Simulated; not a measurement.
# NiW, a composed functional: a self-consistent calculation at fixed positions

Program: an electronic-structure code (development build), plane waves with its own PAW datasets. The cell is a known structure type with other elements put in, at an estimated volume. It was generated, and needn't be a real material.

## Input

Lengths are in Å, energies in eV and positions fractional. Keys for the starting density, mixing and convergence are left out.

```yaml
crystal:
  lattice:
    - [1.490235, 2.58116, 0.0]
    - [-1.490235, 2.58116, 0.0]
    - [0.0, 0.0, 2.918592]
  atoms:
    - { symbol: Ni, position: [0.0, 0.0, 0.0] }
    - { symbol: W, position: [0.3333, 0.3334, 0.5] }
kpoints:
  mp_grid: { grid: [7, 7, 6], shift: [0.0, 0.0, 0.5] }
magnetization:
  spin_polarized: false
scf:
  occupations: { method: fermi_dirac, width: 0.0357 }
  lower_state_search: "off"
hamiltonian:
  pseudopotentials: { kind: paw }
  xc: { exchange: { rpw86: 0.34, b88: 0.66 }, correlation: lyp }
basis:
  ecutwfc: 420
```

## Result

- Free energy: -16271.9130 eV per cell, -8135.9565 eV per atom (its zero depends on the PAW datasets)
- Energy extrapolated to zero smearing: -16271.9013 eV per cell
- Valence electrons: 32
- k-points at the start of the run: 48
- Spin: not polarised

Electrons near each atom are the smooth valence density's integral over a sphere (radii in Å: Ni 1.38, W 1.40). The spheres may overlap, only waves up to 11 Å⁻¹ are summed, and the values aren't ionic charges.

| Atom | Electrons |
|---|---|
| Ni 1 | 19.44 |
| W 2 | 13.42 |

Long-wave Fourier components of the smooth valence density, as the integral over the cell of the density times exp(-iG·r), in electrons:

| h k l | d, Å | Re | Im |
|---|---|---|---|
| 0 0 1 | 2.919 | 6.26 | 0.00 |
| 0 1 0 | 2.581 | 9.55 | -5.30 |
| 1 0 0 | 2.581 | 9.55 | -5.30 |
| 1 1 0 | 2.581 | 9.55 | 5.30 |
| 0 1 1 | 1.933 | 12.0 | 3.17 |
| 0 1 -1 | 1.933 | 12.0 | 3.17 |
| 1 0 1 | 1.933 | 12.0 | 3.17 |
| 1 0 -1 | 1.933 | 12.0 | 3.17 |
| 1 1 1 | 1.933 | 12.0 | -3.17 |
| 1 1 -1 | 1.933 | 12.0 | -3.17 |
| 1 2 0 | 1.490 | 9.49 | 0.00 |
| 1 -1 0 | 1.490 | 9.49 | 0.00 |
| 2 1 0 | 1.490 | 9.49 | 0.00 |
| 0 0 2 | 1.459 | 9.11 | 0.00 |

This state isn't known to be the ground state. Spin polarisation was switched off, and a magnetic state may lie much lower.
